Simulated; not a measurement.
# I2Zn2B8H2, r2SCAN: a self-consistent calculation at fixed positions

Program: an electronic-structure code (development build), plane waves with its own PAW datasets. The cell is a known structure type with other elements put in, then strained and with its atoms displaced. It was generated, and needn't be a real material.

## Input

Lengths are in Å, energies in eV and positions fractional. Keys for the starting density, mixing and convergence are left out.

```yaml
crystal:
  lattice:
    - [4.660422, 0.033795, 0.008493]
    - [2.289602, -5.414394, -0.023516]
    - [-0.009405, -0.031261, -6.304879]
  atoms:
    - { symbol: I, position: [0.780633, 0.386461, 0.649229] }
    - { symbol: I, position: [0.162614, 0.605457, 0.152389] }
    - { symbol: Zn, position: [0.45802, 0.006313, 0.892127] }
    - { symbol: Zn, position: [0.464199, 0.998177, 0.401157] }
    - { symbol: B, position: [0.711997, 0.108085, 0.635505] }
    - { symbol: B, position: [0.821624, 0.890461, 0.141127] }
    - { symbol: B, position: [0.041073, 0.316691, 0.437129] }
    - { symbol: B, position: [0.352559, 0.683715, 0.933969] }
    - { symbol: B, position: [0.58125, 0.316114, 0.421396] }
    - { symbol: B, position: [0.902353, 0.680841, 0.932322] }
    - { symbol: B, position: [0.203593, 0.171656, 0.143031] }
    - { symbol: B, position: [0.375923, 0.835976, 0.648489] }
    - { symbol: H, position: [0.032941, 0.321965, 0.14192] }
    - { symbol: H, position: [0.36158, 0.670911, 0.640651] }
kpoints:
  mp_grid: { grid: [4, 4, 3], shift: [0.5, 0.0, 0.5] }
magnetization:
  spin_polarized: false
scf:
  occupations: { method: fermi_dirac }
  lower_state_search: "off"
hamiltonian:
  pseudopotentials: { kind: paw }
  xc: r2scan
basis:
  ecutwfc: 500
```

## Result

- Free energy: -22952.9189 eV per cell, -1639.4942 eV per atom (its zero depends on the PAW datasets)
- Energy extrapolated to zero smearing: -22952.8477 eV per cell
- Valence electrons: 84
- k-points at the start of the run: 24
- Spin: not polarised

Electrons near each atom are the smooth valence density's integral over a sphere (radii in Å: I 1.40, Zn 1.40, B 1.15, H 0.66). The spheres may overlap, only waves up to 11 Å⁻¹ are summed, and the values aren't ionic charges.

| Atom | Electrons |
|---|---|
| I 1 | 16.26 |
| I 2 | 16.28 |
| Zn 3 | 12.07 |
| Zn 4 | 12.12 |
| B 5 | 3.38 |
| B 6 | 3.28 |
| B 7 | 3.31 |
| B 8 | 3.21 |
| B 9 | 3.29 |
| B 10 | 3.41 |
| B 11 | 3.29 |
| B 12 | 3.30 |
| H 13 | 1.08 |
| H 14 | 1.00 |

Long-wave Fourier components of the smooth valence density, as its integral over the cell times exp(-iG·r), in electrons:

| h k l | d, Å | Re | Im |
|---|---|---|---|
| 0 0 1 | 6.305 | -0.55 | 0.19 |
| 0 1 0 | 5.431 | 0.83 | -0.93 |
| 1 0 0 | 4.306 | -9.59 | -3.40 |
| 1 1 0 | 4.260 | -11.1 | -3.04 |
| 0 1 1 | 4.135 | 7.59 | 15.0 |
| 0 1 -1 | 4.094 | -8.60 | 13.0 |
| 1 0 -1 | 3.567 | 21.5 | -6.84 |
| 1 0 1 | 3.544 | -10.9 | -19.6 |
| 1 1 1 | 3.531 | 12.1 | 19.1 |
| 1 1 -1 | 3.528 | -21.9 | 7.24 |
| 0 0 2 | 3.152 | 0.56 | -5.75 |
| 1 -1 0 | 2.880 | -33.7 | -4.35 |
| 1 2 0 | 2.839 | -32.8 | -4.83 |
| 0 1 2 | 2.738 | 6.79 | 24.9 |

This state isn't known to be the ground state.
